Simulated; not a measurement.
# HSnGaCa, PBE: a self-consistent calculation at fixed positions

Program: an electronic-structure code (development build), plane waves with its own PAW datasets. The cell is strained, with displaced atoms. It was generated, and needn't be a real material.

## Input

Lengths are in Å, energies in eV and positions fractional. Keys for the starting density, mixing and convergence are left out.

```yaml
crystal:
  lattice:
    - [2.158055, 3.804494, 0.07241]
    - [-2.180922, 3.817696, 0.00706]
    - [0.074033, 0.051979, 5.045858]
  atoms:
    - { symbol: H, position: [0.68949, 0.662135, 0.93012] }
    - { symbol: Sn, position: [0.314336, 0.37062, 0.451413] }
    - { symbol: Ga, position: [0.660977, 0.675139, 0.615119] }
    - { symbol: Ca, position: [0.052002, 0.967832, 0.023007] }
kpoints:
  mp_grid: { grid: [5, 5, 4], shift: [0.5, 0.5, 0.5] }
magnetization:
  spin_polarized: false
scf:
  occupations: { method: fermi_dirac }
  lower_state_search: "off"
hamiltonian:
  pseudopotentials: { kind: paw }
  xc: pbe
basis:
  ecutwfc: 420
```

## Result

- Free energy: -11641.2496 eV per cell, -2910.3124 eV per atom (its zero depends on the PAW datasets)
- Energy extrapolated to zero smearing: -11641.2486 eV per cell
- Valence electrons: 38
- k-points at the start of the run: 50
- Spin: not polarised

Electrons near each atom are the smooth valence density's integral over a sphere (radii in Å: H 0.66, Sn 1.40, Ga 1.40, Ca 1.40). The spheres may overlap, only waves up to 11 Å⁻¹ are summed, and the values aren't ionic charges.

| Atom | Electrons |
|---|---|
| H 1 | 0.69 |
| Sn 2 | 12.42 |
| Ga 3 | 12.30 |
| Ca 4 | 8.36 |

Long-wave Fourier components of the smooth valence density, as its integral over the cell times exp(-iG·r), in electrons:

| h k l | d, Å | Re | Im |
|---|---|---|---|
| 0 0 1 | 5.043 | -10.8 | 3.27 |
| 1 1 0 | 3.810 | -3.10 | -1.18 |
| 0 1 0 | 3.780 | -5.33 | 3.98 |
| 1 0 0 | 3.759 | -3.36 | -1.75 |
| 1 1 1 | 3.071 | 19.6 | -5.70 |
| 1 0 1 | 3.068 | 3.82 | -2.89 |
| 0 1 -1 | 3.048 | 21.0 | 3.23 |
| 1 1 -1 | 3.010 | 4.10 | 0.59 |
| 0 1 1 | 3.002 | 6.23 | -0.71 |
| 1 0 -1 | 2.963 | 19.3 | 3.21 |
| 0 0 2 | 2.522 | 11.6 | -5.11 |
| 1 2 0 | 2.198 | 17.5 | -2.26 |
| 2 1 0 | 2.186 | 17.3 | -1.74 |
| 1 -1 0 | 2.169 | 16.7 | 0.53 |

This state isn't known to be the ground state.
